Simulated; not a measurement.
# KO2Tb, ωPBEh: a self-consistent calculation at fixed positions

Program: an electronic-structure code (development build), plane waves with its own PAW datasets. The cell is a known structure type with other elements put in, at an estimated volume. It was generated, and needn't be a real material.

## Input

Lengths are in Å, energies in eV and positions fractional. Keys for the starting density, mixing and convergence are left out.

```yaml
crystal:
  lattice:
    - [1.796006, 3.110771, 0.0]
    - [-1.796006, 3.110771, 0.0]
    - [0.0, -2.073844, 6.134711]
  atoms:
    - { symbol: K, position: [0.0, 0.0, 0.0] }
    - { symbol: O, position: [0.23, 0.23, 0.69] }
    - { symbol: O, position: [0.77, 0.77, 0.31] }
    - { symbol: Tb, position: [0.5, 0.5, 0.5], spin: 6.0 }
kpoints:
  mp_grid: { grid: [6, 6, 3], shift: [0, 0, 0] }
magnetization:
  spin_polarized: true
scf:
  occupations: { method: fermi_dirac }
hamiltonian:
  pseudopotentials: { kind: paw }
  xc: wpbeh
basis:
  ecutwfc: 420
```

## Result

- Free energy: -12619.0646 eV per cell, -3154.7661 eV per atom (its zero depends on the PAW datasets)
- Energy extrapolated to zero smearing: -12619.0646 eV per cell
- Valence electrons: 40
- k-points at the start of the run: 34
- Spin: collinear
- Total spin moment of the cell: about 6.0 μB

Electrons near each atom are the smooth valence density's integral over a sphere (radii in Å: K 1.40, O 0.95, Tb 1.40). The spheres may overlap, only waves up to 11 Å⁻¹ are summed, and the values aren't ionic charges. The spin moments are the program's own, from other spheres that don't overlap.

| Atom | Electrons | Spin moment, μB |
|---|---|---|
| K 1 | 7.89 | 0.00 |
| O 2 | 5.68 | -0.01 |
| O 3 | 5.68 | -0.01 |
| Tb 4 | 16.70 | 5.93 |

Long-wave Fourier components of the smooth valence density, as its integral over the cell times exp(-iG·r), in electrons:

| h k l | d, Å | Re | Im |
|---|---|---|---|
| 0 0 1 | 6.135 | -13.0 | 0.00 |
| 0 0 2 | 3.067 | 10.0 | 0.00 |
| 0 1 0 | 3.067 | -5.30 | 0.00 |
| 1 0 0 | 3.067 | -5.30 | 0.00 |
| 1 1 -1 | 3.067 | -5.30 | 0.00 |
| 0 1 -1 | 2.947 | 7.47 | 0.00 |
| 1 0 -1 | 2.947 | 7.47 | 0.00 |
| 1 1 0 | 2.947 | 7.47 | 0.00 |
| 1 0 1 | 2.577 | 21.7 | 0.00 |
| 0 1 1 | 2.577 | 21.7 | 0.00 |
| 1 1 -2 | 2.577 | 21.7 | 0.00 |
| 0 1 -2 | 2.376 | -1.08 | 0.00 |
| 1 0 -2 | 2.376 | -1.08 | 0.00 |
| 1 1 1 | 2.376 | -1.08 | 0.00 |

This state isn't known to be the ground state. A hybrid can settle in a wrong state on a partly filled d or f shell, so these values are doubtful.
